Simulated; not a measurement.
# F6KVCs2, a composed functional: a self-consistent calculation at fixed positions

Program: an electronic-structure code (development build), plane waves with its own PAW datasets. The cell is strained, with displaced atoms. It was generated, and needn't be a real material.

## Input

Lengths are in Å, energies in eV and positions fractional. Keys for the starting density, mixing and convergence are left out.

```yaml
crystal:
  lattice:
    - [-0.28905, 4.546077, 4.393144]
    - [4.398292, -0.129412, 4.233506]
    - [4.335869, 4.324018, -0.06699]
  atoms:
    - { symbol: F, position: [0.784514, 0.189808, 0.197129] }
    - { symbol: F, position: [0.211468, 0.790395, 0.211569] }
    - { symbol: F, position: [0.206221, 0.795162, 0.824946] }
    - { symbol: F, position: [0.771218, 0.201025, 0.776854] }
    - { symbol: F, position: [0.232947, 0.168844, 0.801964] }
    - { symbol: F, position: [0.764001, 0.77016, 0.19762] }
    - { symbol: K, position: [0.439702, 0.501178, 0.526215] }
    - { symbol: V, position: [0.968808, 0.999695, 0.007174] }
    - { symbol: Cs, position: [0.213799, 0.234321, 0.244257] }
    - { symbol: Cs, position: [0.748175, 0.730335, 0.74065] }
kpoints:
  mp_grid: { grid: [4, 4, 4], shift: [0.0, 0.0, 0.0] }
magnetization:
  spin_polarized: false
scf:
  occupations: { method: fermi_dirac }
  lower_state_search: "off"
hamiltonian:
  pseudopotentials: { kind: paw }
  xc: { exchange: r2scan, correlation: pbe }
basis:
  ecutwfc: 500
```

## Result

- Free energy: -20700.8141 eV per cell, -2070.0814 eV per atom (its zero depends on the PAW datasets)
- Energy extrapolated to zero smearing: -20700.6846 eV per cell
- Valence electrons: 82
- k-points at the start of the run: 36
- Spin: not polarised

Electrons near each atom are the smooth valence density's integral over a sphere (radii in Å: F 0.96, K 1.40, V 1.40, Cs 1.40). The spheres may overlap, only waves up to 11 Å⁻¹ are summed, and the values aren't ionic charges.

| Atom | Electrons |
|---|---|
| F 1 | 6.85 |
| F 2 | 6.78 |
| F 3 | 6.82 |
| F 4 | 6.78 |
| F 5 | 6.80 |
| F 6 | 6.79 |
| K 7 | 7.91 |
| V 8 | 13.94 |
| Cs 9 | 6.71 |
| Cs 10 | 6.71 |

Long-wave Fourier components of the smooth valence density, as its integral over the cell times exp(-iG·r), in electrons:

| h k l | d, Å | Re | Im |
|---|---|---|---|
| 1 0 0 | 5.393 | 12.3 | -0.23 |
| 0 1 0 | 5.139 | 15.4 | 1.20 |
| 0 0 1 | 5.056 | 15.6 | 0.43 |
| 1 1 1 | 4.953 | 11.3 | 0.37 |
| 0 1 1 | 4.497 | 22.3 | 0.27 |
| 1 0 1 | 4.489 | 19.4 | -0.28 |
| 1 1 0 | 4.342 | 19.8 | 1.67 |
| 1 -1 0 | 3.307 | 11.9 | 1.64 |
| 1 0 -1 | 3.205 | 11.6 | 4.54 |
| 2 1 1 | 3.149 | 7.64 | 4.48 |
| 0 1 -1 | 3.093 | 12.1 | 1.30 |
| 1 1 2 | 3.061 | 12.4 | 4.11 |
| 1 2 1 | 3.049 | 12.7 | 1.84 |
| 1 -1 -1 | 2.807 | -1.98 | -1.25 |

This state isn't known to be the ground state.
